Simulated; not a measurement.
# Zn2W2O8, r2SCAN with spin-orbit coupling: a self-consistent calculation at fixed positions

Program: an electronic-structure code (development build), plane waves with its own PAW datasets. The cell is strained, with displaced atoms. It was generated, and needn't be a real material.

## Input

Lengths are in Å, energies in eV and positions fractional. Keys for the starting density, mixing and convergence are left out.

```yaml
crystal:
  lattice:
    - [4.83224548, -0.0354, 0.00267632]
    - [-0.04314886, 5.73766745, 0.11230217]
    - [-0.05319311, 0.0971316, 5.00006789]
  atoms:
    - { symbol: Zn, position: [0.49643601, 0.68577341, 0.23600793] }
    - { symbol: Zn, position: [0.50808973, 0.3212888, 0.75317443] }
    - { symbol: W, position: [0.00135339, 0.17654321, 0.26463226] }
    - { symbol: W, position: [0.98448715, 0.82812846, 0.74672485] }
    - { symbol: O, position: [0.23603028, 0.35926932, 0.39243321] }
    - { symbol: O, position: [0.75086113, 0.3534358, 0.10626809] }
    - { symbol: O, position: [0.76290306, 0.6266606, 0.60337825] }
    - { symbol: O, position: [0.24080608, 0.62429469, 0.88749453] }
    - { symbol: O, position: [0.19932421, 0.89593823, 0.45912379] }
    - { symbol: O, position: [0.79666725, 0.88940821, 0.03585707] }
    - { symbol: O, position: [0.79931327, 0.1199547, 0.53341612] }
    - { symbol: O, position: [0.19161947, 0.09181743, 0.975906] }
kpoints:
  mp_grid: { grid: [4, 3, 4], shift: [0.0, 0.5, 0.0] }
magnetization:
  noncollinear: true
  spin_orbit: true
scf:
  occupations: { method: fermi_dirac, width: 0.0573 }
hamiltonian:
  pseudopotentials: { kind: paw_fr }
  xc: r2scan
basis:
  ecutwfc: 500
```

## Result

- Free energy: -31943.2776 eV per cell, -2661.9398 eV per atom (its zero depends on the PAW datasets)
- Energy extrapolated to zero smearing: -31943.2776 eV per cell
- Valence electrons: 100
- k-points at the start of the run: 26
- Spin: spinor wavefunctions, with every site's spin moment under 0.01 μB

Electrons near each atom are the smooth valence density's integral over a sphere (radii in Å: Zn 1.40, W 1.40, O 0.95). The spheres may overlap, only waves up to 11 Å⁻¹ are summed, and the values aren't ionic charges.

| Atom | Electrons |
|---|---|
| Zn 1 | 10.97 |
| Zn 2 | 10.98 |
| W 3 | 14.95 |
| W 4 | 14.21 |
| O 5 | 5.93 |
| O 6 | 5.84 |
| O 7 | 5.85 |
| O 8 | 5.76 |
| O 9 | 5.90 |
| O 10 | 5.91 |
| O 11 | 6.02 |
| O 12 | 5.88 |

Long-wave Fourier components of the smooth valence density, as its integral over the cell times exp(-iG·r), in electrons:

| h k l | d, Å | Re | Im |
|---|---|---|---|
| 0 1 0 | 5.734 | 4.21 | -0.71 |
| 0 0 1 | 4.997 | -0.04 | -0.53 |
| 1 0 0 | 4.832 | 8.59 | 1.29 |
| 0 1 1 | 3.842 | -5.91 | 0.47 |
| 1 -1 0 | 3.721 | 19.2 | 0.22 |
| 0 1 -1 | 3.697 | 5.25 | 2.87 |
| 1 1 0 | 3.669 | 19.9 | -0.51 |
| 1 0 -1 | 3.490 | -0.45 | 0.07 |
| 1 0 1 | 3.457 | -3.83 | -0.02 |
| 1 -1 -1 | 3.033 | -26.9 | 0.02 |
| 1 1 1 | 2.982 | -27.2 | 0.89 |
| 1 -1 1 | 2.939 | 27.0 | 0.79 |
| 1 1 -1 | 2.933 | 28.1 | 0.36 |
| 0 2 0 | 2.867 | -16.9 | 0.60 |

This state isn't known to be the ground state.
